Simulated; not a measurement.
# PdSe2, PBE: a self-consistent calculation at fixed positions

Program: an electronic-structure code (development build), plane waves with its own PAW datasets. The cell is a known structure type with other elements put in, at an estimated volume. It was generated, and needn't be a real material.

## Input

Lengths are in Å, energies in eV and positions fractional. Keys for the starting density, mixing and convergence are left out.

```yaml
crystal:
  lattice:
    - [3.748385, 0.0, 0.0]
    - [-1.874192, 3.246197, 0.0]
    - [0.0, 0.0, 5.319945]
  atoms:
    - { symbol: Pd, position: [0.0, 0.0, 0.0] }
    - { symbol: Se, position: [0.33333, 0.66667, 0.2492] }
    - { symbol: Se, position: [0.66667, 0.33333, 0.7508] }
kpoints:
  mp_grid: { grid: [6, 6, 4], shift: [0.0, 0.0, 0.0] }
magnetization:
  spin_polarized: false
scf:
  occupations: { method: fermi_dirac }
  lower_state_search: "off"
hamiltonian:
  pseudopotentials: { kind: paw }
  xc: pbe
basis:
  ecutwfc: 420
```

## Result

- Free energy: -17911.8436 eV per cell, -5970.6145 eV per atom (its zero depends on the PAW datasets)
- Energy extrapolated to zero smearing: -17911.8267 eV per cell
- Valence electrons: 50
- k-points at the start of the run: 24
- Spin: not polarised

Electrons near each atom are the smooth valence density's integral over a sphere (radii in Å: Pd 1.40, Se 1.40). The spheres may overlap, only waves up to 11 Å⁻¹ are summed, and the values aren't ionic charges.

| Atom | Electrons |
|---|---|
| Pd 1 | 17.40 |
| Se 2 | 14.92 |
| Se 3 | 14.92 |

Long-wave Fourier components of the smooth valence density, as the integral over the cell of the density times exp(-iG·r), in electrons:

| h k l | d, Å | Re | Im |
|---|---|---|---|
| 0 0 1 | 5.320 | 15.6 | 0.00 |
| 0 1 0 | 3.246 | 0.93 | 0.00 |
| 1 0 0 | 3.246 | 0.93 | 0.00 |
| 1 -1 0 | 3.246 | 0.93 | 0.00 |
| 0 1 1 | 2.771 | 28.5 | 0.00 |
| 0 1 -1 | 2.771 | -7.00 | 0.00 |
| 1 0 1 | 2.771 | -7.00 | 0.00 |
| 1 0 -1 | 2.771 | 28.5 | 0.00 |
| 1 -1 1 | 2.771 | 28.5 | 0.00 |
| 1 -1 -1 | 2.771 | -7.00 | 0.00 |
| 0 0 2 | 2.660 | -9.49 | 0.00 |
| 0 1 2 | 2.058 | 15.8 | 0.00 |
| 0 1 -2 | 2.058 | 15.5 | 0.00 |
| 1 0 2 | 2.058 | 15.5 | 0.00 |

This state isn't known to be the ground state.
